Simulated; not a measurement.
# PbGe4O9, PBE: a self-consistent calculation at fixed positions

Program: an electronic-structure code (development build), plane waves with its own PAW datasets. The cell is disordered. It was generated, and needn't be a real material.

## Input

Lengths are in Å, energies in eV and positions fractional. Keys for the starting density, mixing and convergence are left out.

```yaml
crystal:
  lattice:
    - [6.198057, 0.450304, 0.876276]
    - [1.244617, 5.598552, 0.917411]
    - [-0.767456, 1.082372, 5.970412]
  atoms:
    - { symbol: Pb, position: [0.192672, 0.245833, 0.341123] }
    - { symbol: Ge, position: [0.717049, 0.235191, 0.249045] }
    - { symbol: O, position: [0.1521, 0.529297, 0.618931] }
    - { symbol: O, position: [0.790647, 0.01922, 0.665818] }
    - { symbol: Ge, position: [0.262234, 0.754517, 0.242661] }
    - { symbol: Ge, position: [0.430225, 0.992709, 0.82476] }
    - { symbol: O, position: [0.016235, 0.165642, 0.770638] }
    - { symbol: Ge, position: [0.82438, 0.569296, 0.850025] }
    - { symbol: O, position: [0.884668, 0.852335, 0.05717] }
    - { symbol: O, position: [0.693048, 0.451749, 0.538014] }
    - { symbol: O, position: [0.410273, 0.672287, 0.640428] }
    - { symbol: O, position: [0.114331, 0.784136, 0.802807] }
    - { symbol: O, position: [0.387386, 0.493817, 0.982384] }
    - { symbol: O, position: [0.737567, 0.791066, 0.36646] }
kpoints:
  mp_grid: { grid: [3, 4, 3], shift: [0.0, 0.0, 0.0] }
magnetization:
  spin_polarized: false
scf:
  occupations: { method: fermi_dirac }
  lower_state_search: "off"
hamiltonian:
  pseudopotentials: { kind: paw }
  xc: pbe
basis:
  ecutwfc: 420
```

## Result

- Free energy: -34161.3561 eV per cell, -2440.0969 eV per atom (its zero depends on the PAW datasets)
- Energy extrapolated to zero smearing: -34161.2028 eV per cell
- Valence electrons: 124
- k-points at the start of the run: 19
- Spin: not polarised

Electrons near each atom are the smooth valence density's integral over a sphere (radii in Å: Pb 1.40, Ge 1.40, O 0.95). The spheres may overlap, only waves up to 11 Å⁻¹ are summed, and the values aren't ionic charges.

| Atom | Electrons |
|---|---|
| Pb 1 | 11.86 |
| Ge 2 | 12.37 |
| O 3 | 5.31 |
| O 4 | 5.29 |
| Ge 5 | 12.38 |
| Ge 6 | 12.32 |
| O 7 | 5.28 |
| Ge 8 | 12.34 |
| O 9 | 5.29 |
| O 10 | 5.25 |
| O 11 | 5.27 |
| O 12 | 5.25 |
| O 13 | 5.33 |
| O 14 | 5.24 |

Long-wave Fourier components of the smooth valence density, as its integral over the cell times exp(-iG·r), in electrons:

| h k l | d, Å | Re | Im |
|---|---|---|---|
| 1 0 0 | 5.966 | 2.15 | -0.69 |
| 0 0 1 | 5.823 | 0.97 | 6.11 |
| 0 1 0 | 5.272 | -1.72 | 8.16 |
| 1 1 0 | 4.746 | 5.81 | -3.17 |
| 0 1 1 | 4.682 | -7.21 | 7.79 |
| 1 0 -1 | 4.325 | 3.12 | -0.67 |
| 1 1 1 | 4.147 | 7.65 | -12.1 |
| 1 0 1 | 4.026 | -2.96 | 2.93 |
| 1 -1 0 | 3.455 | -11.7 | -0.78 |
| 0 1 -1 | 3.424 | 12.9 | 8.09 |
| 1 -1 -1 | 3.347 | -7.46 | -11.4 |
| 1 1 -1 | 3.341 | -9.21 | 17.1 |
| 2 1 0 | 3.029 | -5.64 | 2.43 |
| 2 0 0 | 2.983 | -28.1 | 9.66 |

This state isn't known to be the ground state.
